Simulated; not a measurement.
# GdC2H4, PBE: a self-consistent calculation at fixed positions

Program: an electronic-structure code (development build), plane waves with its own PAW datasets. The cell is a known structure type with other elements put in, at an estimated volume. It was generated, and needn't be a real material.

## Input

Lengths are in Å, energies in eV and positions fractional. Keys for the starting density, mixing and convergence are left out.

```yaml
crystal:
  lattice:
    - [0.0, 3.45039922, 0.0]
    - [3.45039922, 0.0, 0.0]
    - [1.7251991, 1.7251991, -5.80983742]
  atoms:
    - { symbol: Gd, position: [0.0, 0.0, 0.0] }
    - { symbol: C, position: [0.3513, 0.3513, 0.2974] }
    - { symbol: C, position: [0.6487, 0.6487, 0.7026] }
    - { symbol: H, position: [0.1472, 0.1472, 0.7056] }
    - { symbol: H, position: [0.8528, 0.8528, 0.2944] }
    - { symbol: H, position: [0.5, 0.0, 0.0] }
    - { symbol: H, position: [0.0, 0.5, 0.0] }
kpoints:
  mp_grid: { grid: [5, 5, 3], shift: [0.5, 0.5, 0.5] }
magnetization:
  spin_polarized: true
scf:
  occupations: { method: fermi_dirac, width: 0.0144 }
hamiltonian:
  pseudopotentials: { kind: paw }
  xc: pbe
basis:
  ecutwfc: 420
```

## Result

- Free energy: -9880.9081 eV per cell, -1411.5583 eV per atom (its zero depends on the PAW datasets)
- Energy extrapolated to zero smearing: -9880.9074 eV per cell
- Valence electrons: 30
- k-points at the start of the run: 24
- Spin: collinear
- Total spin moment of the cell: about -8.8 μB

Electrons near each atom are the smooth valence density's integral over a sphere (radii in Å: Gd 1.40, C 1.06, H 0.66). The spheres may overlap, only waves up to 11 Å⁻¹ are summed, and the values aren't ionic charges. The spin moments are the program's own, from other spheres that don't overlap.

| Atom | Electrons | Spin moment, μB |
|---|---|---|
| Gd 1 | 16.63 | -6.07 |
| C 2 | 2.98 | -0.74 |
| C 3 | 2.98 | -0.74 |
| H 4 | 0.61 | 0.02 |
| H 5 | 0.61 | 0.02 |
| H 6 | 0.80 | 0.03 |
| H 7 | 0.80 | 0.03 |

Long-wave Fourier components of the smooth valence density, as its integral over the cell times exp(-iG·r), in electrons:

| h k l | d, Å | Re | Im |
|---|---|---|---|
| 0 0 1 | 5.810 | 14.4 | 0.00 |
| 0 1 0 | 3.308 | 9.31 | 0.00 |
| 0 1 1 | 3.308 | 9.31 | 0.00 |
| 1 0 0 | 3.308 | 9.31 | 0.00 |
| 1 0 1 | 3.308 | 9.31 | 0.00 |
| 0 0 2 | 2.905 | 7.10 | 0.00 |
| 0 1 2 | 2.576 | 11.2 | 0.00 |
| 0 1 -1 | 2.576 | 11.2 | 0.00 |
| 1 0 2 | 2.576 | 11.2 | 0.00 |
| 1 0 -1 | 2.576 | 11.2 | 0.00 |
| 1 1 1 | 2.440 | 11.4 | 0.00 |
| 1 -1 0 | 2.440 | 11.4 | 0.00 |
| 1 1 2 | 2.249 | 5.55 | 0.00 |
| 1 -1 -1 | 2.249 | 5.55 | 0.00 |

This state isn't known to be the ground state.
